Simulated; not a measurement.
# Rh2SmSi2, a composed functional: a self-consistent calculation at fixed positions

Program: an electronic-structure code (development build), plane waves with its own PAW datasets. The cell is a known structure type with other elements put in, at an estimated volume. It was generated, and needn't be a real material.

## Input

Lengths are in Å, energies in eV and positions fractional. Keys for the starting density, mixing and convergence are left out.

```yaml
crystal:
  lattice:
    - [0.0, 4.102753, 0.0]
    - [4.102753, 0.0, 0.0]
    - [2.051376, 2.051376, -5.115652]
  atoms:
    - { symbol: Rh, position: [0.75, 0.25, 0.5] }
    - { symbol: Rh, position: [0.25, 0.75, 0.5] }
    - { symbol: Sm, position: [0.0, 0.0, 0.0] }
    - { symbol: Si, position: [0.383, 0.383, 0.234] }
    - { symbol: Si, position: [0.617, 0.617, 0.766] }
kpoints:
  mp_grid: { grid: [5, 5, 4], shift: [0.0, 0.0, 0.0] }
magnetization:
  spin_polarized: false
scf:
  occupations: { method: tetrahedron }
hamiltonian:
  pseudopotentials: { kind: paw }
  xc: { exchange: r2scan, correlation: pbe }
basis:
  ecutwfc: 500
```

## Result

- Free energy: -22365.1324 eV per cell, -4473.0265 eV per atom (its zero depends on the PAW datasets)
- Valence electrons: 58
- k-points at the start of the run: 51 (the crystal's symmetry wasn't imposed)
- Spin: not polarised

Electrons near each atom are the smooth valence density's integral over a sphere (radii in Å: Rh 1.40, Sm 1.40, Si 1.40). The spheres may overlap, only waves up to 11 Å⁻¹ are summed, and the values aren't ionic charges.

| Atom | Electrons |
|---|---|
| Rh 1 | 16.44 |
| Rh 2 | 16.44 |
| Sm 3 | 13.70 |
| Si 4 | 3.76 |
| Si 5 | 3.76 |

Long-wave Fourier components of the smooth valence density, as its integral over the cell times exp(-iG·r), in electrons:

| h k l | d, Å | Re | Im |
|---|---|---|---|
| 0 0 1 | 5.116 | -15.8 | 0.00 |
| 0 1 0 | 3.808 | 7.85 | 0.00 |
| 1 0 0 | 3.808 | 7.86 | 0.00 |
| 0 1 1 | 3.808 | 7.85 | 0.00 |
| 1 0 1 | 3.808 | 7.86 | 0.00 |
| 1 -1 0 | 2.901 | -10.6 | 0.00 |
| 1 1 1 | 2.901 | -10.6 | 0.00 |
| 0 1 -1 | 2.623 | 8.29 | 0.00 |
| 1 0 -1 | 2.623 | 8.28 | 0.00 |
| 0 1 2 | 2.623 | 8.29 | 0.00 |
| 1 0 2 | 2.623 | 8.28 | 0.00 |
| 0 0 2 | 2.558 | 24.3 | 0.00 |
| 1 1 0 | 2.523 | 25.4 | 0.00 |
| 1 -1 1 | 2.523 | 25.4 | 0.00 |

This state isn't known to be the ground state.
